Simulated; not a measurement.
# In3La, a composed functional: a self-consistent calculation at fixed positions

Program: an electronic-structure code (development build), plane waves with its own PAW datasets. The cell is a known structure type with other elements put in, at an estimated volume, with no exact symmetry. It was generated, and needn't be a real material.

## Input

Lengths are in Å, energies in eV and positions fractional. Keys for the starting density, mixing and convergence are left out.

```yaml
crystal:
  lattice:
    - [4.60873548, -0.02574993, -0.02189595]
    - [-0.02574993, 4.63966684, -0.04830462]
    - [-0.02189595, -0.04830462, 4.65415235]
  atoms:
    - { symbol: In, position: [0.972186, 0.514479, 0.436432] }
    - { symbol: In, position: [0.503305, 0.987977, 0.547316] }
    - { symbol: In, position: [0.481594, 0.455157, 0.014711] }
    - { symbol: La, position: [0.969347, 0.997581, 0.044876] }
kpoints:
  mp_grid: { grid: [4, 4, 4], shift: [0.0, 0.5, 0.5] }
magnetization:
  spin_polarized: false
scf:
  occupations: { method: gaussian, width: 0.0219 }
  lower_state_search: "off"
hamiltonian:
  pseudopotentials: { kind: paw }
  xc: { exchange: { b88: 0.29, slater: 0.71 }, correlation: pbe }
basis:
  ecutwfc: 420
```

## Result

- Free energy: -22481.6920 eV per cell, -5620.4230 eV per atom (its zero depends on the PAW datasets)
- Energy extrapolated to zero smearing: -22481.6917 eV per cell
- Valence electrons: 50
- k-points at the start of the run: 32
- Spin: not polarised

Electrons near each atom are the smooth valence density's integral over a sphere (radii in Å: In 1.40, La 1.40). The spheres may overlap, only waves up to 11 Å⁻¹ are summed, and the values aren't ionic charges.

| Atom | Electrons |
|---|---|
| In 1 | 11.56 |
| In 2 | 11.50 |
| In 3 | 11.52 |
| La 4 | 8.36 |

Long-wave Fourier components of the smooth valence density, as its integral over the cell times exp(-iG·r), in electrons:

| h k l | d, Å | Re | Im |
|---|---|---|---|
| 0 0 1 | 4.653 | -2.21 | -3.85 |
| 0 1 0 | 4.639 | -2.70 | -1.03 |
| 1 0 0 | 4.608 | -3.34 | 2.12 |
| 0 1 -1 | 3.320 | -3.60 | -8.48 |
| 1 0 -1 | 3.290 | -4.02 | 4.47 |
| 1 -1 0 | 3.288 | -3.44 | -1.88 |
| 1 0 1 | 3.259 | -2.71 | -7.52 |
| 0 1 1 | 3.251 | -3.79 | 1.50 |
| 1 1 0 | 3.251 | -4.28 | 2.94 |
| 1 -1 1 | 2.695 | 21.3 | -0.48 |
| 1 1 -1 | 2.692 | 21.6 | 4.90 |
| 1 -1 -1 | 2.675 | 22.8 | 1.32 |
| 1 1 1 | 2.639 | 21.7 | 3.26 |
| 0 0 2 | 2.327 | 16.3 | -1.37 |

This state isn't known to be the ground state.
